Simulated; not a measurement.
# O10RbNb3Sr2, PBE: a self-consistent calculation at fixed positions

Program: an electronic-structure code (development build), plane waves with its own PAW datasets. The cell is strained, with displaced atoms. It was generated, and needn't be a real material.

## Input

Lengths are in Å, energies in eV and positions fractional. Keys for the starting density, mixing and convergence are left out.

```yaml
crystal:
  lattice:
    - [4.01335036, 0.02135433, 0.01323437]
    - [0.02135433, 3.9952167, -0.01052079]
    - [0.05189555, -0.04125486, 15.61452204]
  atoms:
    - { symbol: O, position: [0.00120082, 0.49691446, 0.26580345] }
    - { symbol: O, position: [0.50452438, 0.98830178, 0.26266138] }
    - { symbol: O, position: [0.99791847, 0.51250266, 0.73653879] }
    - { symbol: O, position: [0.4984057, 0.99194921, 0.73409526] }
    - { symbol: O, position: [0.99278113, 0.9982966, 0.39836] }
    - { symbol: O, position: [0.0059964, 0.99053469, 0.60139136] }
    - { symbol: Rb, position: [0.49776278, 0.48762353, 0.50096146] }
    - { symbol: O, position: [0.99296187, 0.50755746, 0.00366658] }
    - { symbol: O, position: [0.49668148, 0.01185639, 0.00183402] }
    - { symbol: Nb, position: [0.98890672, 0.99836562, 0.99680451] }
    - { symbol: Nb, position: [0.00326038, 0.00666796, 0.28950598] }
    - { symbol: Nb, position: [0.00683291, 0.0076743, 0.71311212] }
    - { symbol: Sr, position: [0.49729301, 0.50452722, 0.1445235] }
    - { symbol: Sr, position: [0.51228149, 0.50442379, 0.85376407] }
    - { symbol: O, position: [0.99760892, 0.99734859, 0.13158002] }
    - { symbol: O, position: [0.00040671, 0.00774053, 0.87056018] }
kpoints:
  mp_grid: { grid: [5, 5, 2], shift: [0.0, 0.5, 0.0] }
magnetization:
  spin_polarized: false
scf:
  occupations: { method: fermi_dirac }
  lower_state_search: "off"
hamiltonian:
  pseudopotentials: { kind: paw }
  xc: pbe
basis:
  ecutwfc: 420
```

## Result

- Free energy: -29706.5901 eV per cell, -1856.6619 eV per atom (its zero depends on the PAW datasets)
- Energy extrapolated to zero smearing: -29706.5891 eV per cell
- Valence electrons: 128
- k-points at the start of the run: 26
- Spin: not polarised

Electrons near each atom are the smooth valence density's integral over a sphere (radii in Å: O 0.95, Rb 1.40, Nb 1.40, Sr 1.40). The spheres may overlap, only waves up to 11 Å⁻¹ are summed, and the values aren't ionic charges.

| Atom | Electrons |
|---|---|
| O 1 | 5.73 |
| O 2 | 5.72 |
| O 3 | 5.74 |
| O 4 | 5.73 |
| O 5 | 5.80 |
| O 6 | 5.73 |
| Rb 7 | 7.43 |
| O 8 | 5.75 |
| O 9 | 5.75 |
| Nb 10 | 11.90 |
| Nb 11 | 12.25 |
| Nb 12 | 12.14 |
| Sr 13 | 7.99 |
| Sr 14 | 8.00 |
| O 15 | 5.63 |
| O 16 | 5.69 |

Long-wave Fourier components of the smooth valence density, as its integral over the cell times exp(-iG·r), in electrons:

| h k l | d, Å | Re | Im |
|---|---|---|---|
| 0 0 1 | 15.614 | 18.0 | 0.09 |
| 0 0 2 | 7.807 | -14.2 | 0.15 |
| 0 0 3 | 5.205 | 15.1 | -0.20 |
| 1 0 0 | 4.013 | 28.5 | 0.71 |
| 0 1 0 | 3.995 | 28.5 | 0.26 |
| 0 0 4 | 3.904 | 23.5 | -0.36 |
| 1 0 1 | 3.893 | 1.37 | 1.16 |
| 1 0 -1 | 3.881 | 1.08 | 1.10 |
| 0 1 -1 | 3.875 | 1.51 | 0.15 |
| 0 1 1 | 3.865 | 1.02 | 0.38 |
| 1 0 2 | 3.579 | -6.94 | 1.74 |
| 0 1 -2 | 3.564 | -6.58 | -1.10 |
| 1 0 -2 | 3.559 | -5.06 | -0.06 |
| 0 1 2 | 3.549 | -5.30 | -0.27 |

This state isn't known to be the ground state.
